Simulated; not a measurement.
# Sb2Be2Na2, r2SCAN: a self-consistent calculation at fixed positions

Program: an electronic-structure code (development build), plane waves with its own PAW datasets. The cell matches entry 7221254 of the Crystallography Open Database, at 0.980 times its volume per atom.

## Input

Lengths are in Å, energies in eV and positions fractional. Keys for the starting density, mixing and convergence are left out.

```yaml
crystal:
  lattice:
    - [4.116218, 0.0, 0.0]
    - [-2.058109, 3.56475, 0.0]
    - [0.0, 0.0, 9.257517]
  atoms:
    - { symbol: Sb, position: [0.3333, 0.6667, 0.25] }
    - { symbol: Sb, position: [0.6666, 0.3333, 0.75] }
    - { symbol: Be, position: [0.3333, 0.6667, 0.75] }
    - { symbol: Be, position: [0.6666, 0.3333, 0.25] }
    - { symbol: Na, position: [0.0, 0.0, 0.0] }
    - { symbol: Na, position: [0.0, 0.0, 0.5] }
kpoints:
  mp_grid: { grid: [5, 5, 2], shift: [0.0, 0.0, 0.5] }
magnetization:
  spin_polarized: false
scf:
  occupations: { method: fermi_dirac, width: 0.0145 }
  lower_state_search: "off"
hamiltonian:
  pseudopotentials: { kind: paw }
  xc: r2scan
basis:
  ecutwfc: 500
```

## Result

- Free energy: -16163.9154 eV per cell, -2693.9859 eV per atom (its zero depends on the PAW datasets)
- Energy extrapolated to zero smearing: -16163.9154 eV per cell
- Valence electrons: 52
- k-points at the start of the run: 9
- Spin: not polarised

Electrons near each atom are the smooth valence density's integral over a sphere (radii in Å: Sb 1.40, Be 1.31, Na 1.40). The spheres may overlap, only waves up to 11 Å⁻¹ are summed, and the values aren't ionic charges.

| Atom | Electrons |
|---|---|
| Sb 1 | 13.36 |
| Sb 2 | 13.36 |
| Be 3 | 1.88 |
| Be 4 | 1.88 |
| Na 5 | 8.22 |
| Na 6 | 8.22 |

Long-wave Fourier components of the smooth valence density, as its integral over the cell times exp(-iG·r), in electrons:

| h k l | d, Å | Re | Im |
|---|---|---|---|
| 0 0 2 | 4.629 | -10.7 | 0.00 |
| 0 1 0 | 3.565 | 3.15 | 0.00 |
| 1 0 0 | 3.565 | 3.15 | 0.00 |
| 1 -1 0 | 3.565 | 3.15 | 0.00 |
| 0 1 1 | 3.327 | 15.6 | 0.00 |
| 0 1 -1 | 3.327 | -15.6 | 0.00 |
| 1 0 1 | 3.327 | -15.6 | 0.00 |
| 1 0 -1 | 3.327 | 15.6 | 0.00 |
| 1 -1 1 | 3.327 | 15.6 | 0.00 |
| 1 -1 -1 | 3.327 | -15.6 | 0.00 |
| 0 1 2 | 2.824 | 21.9 | 0.00 |
| 0 1 -2 | 2.824 | 21.9 | 0.00 |
| 1 0 2 | 2.824 | 21.9 | 0.00 |
| 1 0 -2 | 2.824 | 21.9 | 0.00 |

This state isn't known to be the ground state.
